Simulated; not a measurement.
# PdHgCl5Cs2, PBE: a self-consistent calculation at fixed positions

Program: an electronic-structure code (development build), plane waves with its own PAW datasets. The cell is a crystal's, with a point defect. It was generated, and needn't be a real material.

## Input

Lengths are in Å, energies in eV and positions fractional. Keys for the starting density, mixing and convergence are left out.

```yaml
crystal:
  lattice:
    - [-0.160216, 7.730032, 0.069006]
    - [7.093046, -0.160216, -0.166233]
    - [3.588025, 3.734426, -5.681725]
  atoms:
    - { symbol: Pd, position: [0.971172, 0.980921, 0.019933] }
    - { symbol: Hg, position: [0.489125, 0.4971, 0.987656] }
    - { symbol: Cl, position: [0.279451, 0.311753, 0.417349] }
    - { symbol: Cl, position: [0.70843, 0.701752, 0.580633] }
    - { symbol: Cs, position: [0.786049, 0.251611, 0.490026] }
    - { symbol: Cs, position: [0.249715, 0.762775, 0.501535] }
    - { symbol: Cl, position: [0.228451, 0.23782, 0.969597] }
    - { symbol: Cl, position: [0.796375, 0.741123, 0.014588] }
    - { symbol: Cl, position: [0.775435, 0.210141, 0.004985] }
kpoints:
  mp_grid: { grid: [3, 3, 3], shift: [0.0, 0.5, 0.0] }
magnetization:
  spin_polarized: false
scf:
  occupations: { method: fermi_dirac }
  lower_state_search: "off"
hamiltonian:
  pseudopotentials: { kind: paw }
  xc: pbe
basis:
  ecutwfc: 420
```

## Result

- Free energy: -37534.6030 eV per cell, -4170.5114 eV per atom (its zero depends on the PAW datasets)
- Energy extrapolated to zero smearing: -37534.5450 eV per cell
- Valence electrons: 91
- k-points at the start of the run: 14
- Spin: not polarised

Electrons near each atom are the smooth valence density's integral over a sphere (radii in Å: Pd 1.40, Hg 1.40, Cl 1.28, Cs 1.40). The spheres may overlap, only waves up to 11 Å⁻¹ are summed, and the values aren't ionic charges.

| Atom | Electrons |
|---|---|
| Pd 1 | 17.43 |
| Hg 2 | 18.57 |
| Cl 3 | 6.19 |
| Cl 4 | 6.25 |
| Cs 5 | 6.68 |
| Cs 6 | 6.68 |
| Cl 7 | 6.23 |
| Cl 8 | 6.35 |
| Cl 9 | 6.26 |

Long-wave Fourier components of the smooth valence density, as its integral over the cell times exp(-iG·r), in electrons:

| h k l | d, Å | Re | Im |
|---|---|---|---|
| 1 0 0 | 6.418 | 0.68 | 7.33 |
| 1 0 1 | 6.320 | -0.44 | 4.24 |
| 0 1 1 | 6.119 | -1.22 | -7.41 |
| 0 1 0 | 5.878 | -3.55 | -4.13 |
| 0 0 1 | 5.628 | 27.4 | -0.66 |
| 1 -1 0 | 5.335 | 37.5 | 4.18 |
| 1 1 1 | 5.113 | 26.0 | 6.89 |
| 1 -1 -1 | 3.962 | 33.6 | 0.55 |
| 2 0 1 | 3.862 | 33.3 | 7.86 |
| 1 1 2 | 3.825 | 24.8 | 2.60 |
| 1 -1 1 | 3.788 | 33.7 | 1.13 |
| 1 1 0 | 3.745 | 23.7 | 4.44 |
| 0 2 1 | 3.542 | 31.0 | -1.62 |
| 1 0 -1 | 3.397 | 3.97 | 8.23 |

This state isn't known to be the ground state.
